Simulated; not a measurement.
# Si6Ir2, r2SCAN: a self-consistent calculation at fixed positions

Program: an electronic-structure code (development build), plane waves with its own PAW datasets. The cell is a crystal's, with a point defect. It was generated, and needn't be a real material.

## Input

Lengths are in Å, energies in eV and positions fractional. Keys for the starting density, mixing and convergence are left out.

```yaml
crystal:
  lattice:
    - [4.431647, 0.016128, 0.01054]
    - [-2.201856, 3.843398, -0.051709]
    - [0.016042, -0.081612, 6.804379]
  atoms:
    - { symbol: Si, position: [0.763098, 0.147719, 0.08675] }
    - { symbol: Si, position: [0.614817, 0.810629, 0.573583] }
    - { symbol: Ir, position: [0.795849, 0.631023, 0.092753] }
    - { symbol: Si, position: [0.193475, 0.833427, 0.55582] }
    - { symbol: Si, position: [0.38666, 0.188761, 0.106062] }
    - { symbol: Si, position: [0.165187, 0.373048, 0.575485] }
    - { symbol: Si, position: [0.311539, 0.774419, 0.231701] }
    - { symbol: Ir, position: [0.72416, 0.293074, 0.735381] }
kpoints:
  mp_grid: { grid: [5, 5, 3], shift: [0.5, 0.0, 0.0] }
magnetization:
  spin_polarized: false
scf:
  occupations: { method: fermi_dirac }
  lower_state_search: "off"
hamiltonian:
  pseudopotentials: { kind: paw }
  xc: r2scan
basis:
  ecutwfc: 500
```

## Result

- Free energy: -27717.4646 eV per cell, -3464.6831 eV per atom (its zero depends on the PAW datasets)
- Energy extrapolated to zero smearing: -27717.4207 eV per cell
- Valence electrons: 58
- k-points at the start of the run: 38
- Spin: not polarised

Electrons near each atom are the smooth valence density's integral over a sphere (radii in Å: Si 1.40, Ir 1.40). The spheres may overlap, only waves up to 11 Å⁻¹ are summed, and the values aren't ionic charges.

| Atom | Electrons |
|---|---|
| Si 1 | 5.16 |
| Si 2 | 4.65 |
| Ir 3 | 17.07 |
| Si 4 | 4.54 |
| Si 5 | 5.82 |
| Si 6 | 4.80 |
| Si 7 | 4.55 |
| Ir 8 | 16.53 |

Long-wave Fourier components of the smooth valence density, as the integral over the cell of the density times exp(-iG·r), in electrons:

| h k l | d, Å | Re | Im |
|---|---|---|---|
| 0 0 1 | 6.803 | 8.28 | 4.03 |
| 1 0 0 | 3.853 | -0.43 | 20.5 |
| 0 1 0 | 3.851 | -9.12 | -2.14 |
| 1 -1 0 | 3.829 | -7.74 | -13.6 |
| 0 0 2 | 3.401 | -3.99 | -18.8 |
| 0 1 -1 | 3.386 | -19.6 | 4.21 |
| 1 0 -1 | 3.364 | 7.28 | 12.0 |
| 1 -1 1 | 3.360 | 3.15 | -20.7 |
| 1 0 1 | 3.342 | -3.71 | 7.60 |
| 0 1 1 | 3.317 | 9.33 | 4.61 |
| 1 -1 -1 | 3.314 | 6.74 | 2.12 |
| 0 1 -2 | 2.580 | -3.62 | 4.89 |
| 1 -1 2 | 2.564 | 2.51 | -0.97 |
| 1 0 -2 | 2.560 | -6.21 | -3.63 |

This state isn't known to be the ground state.
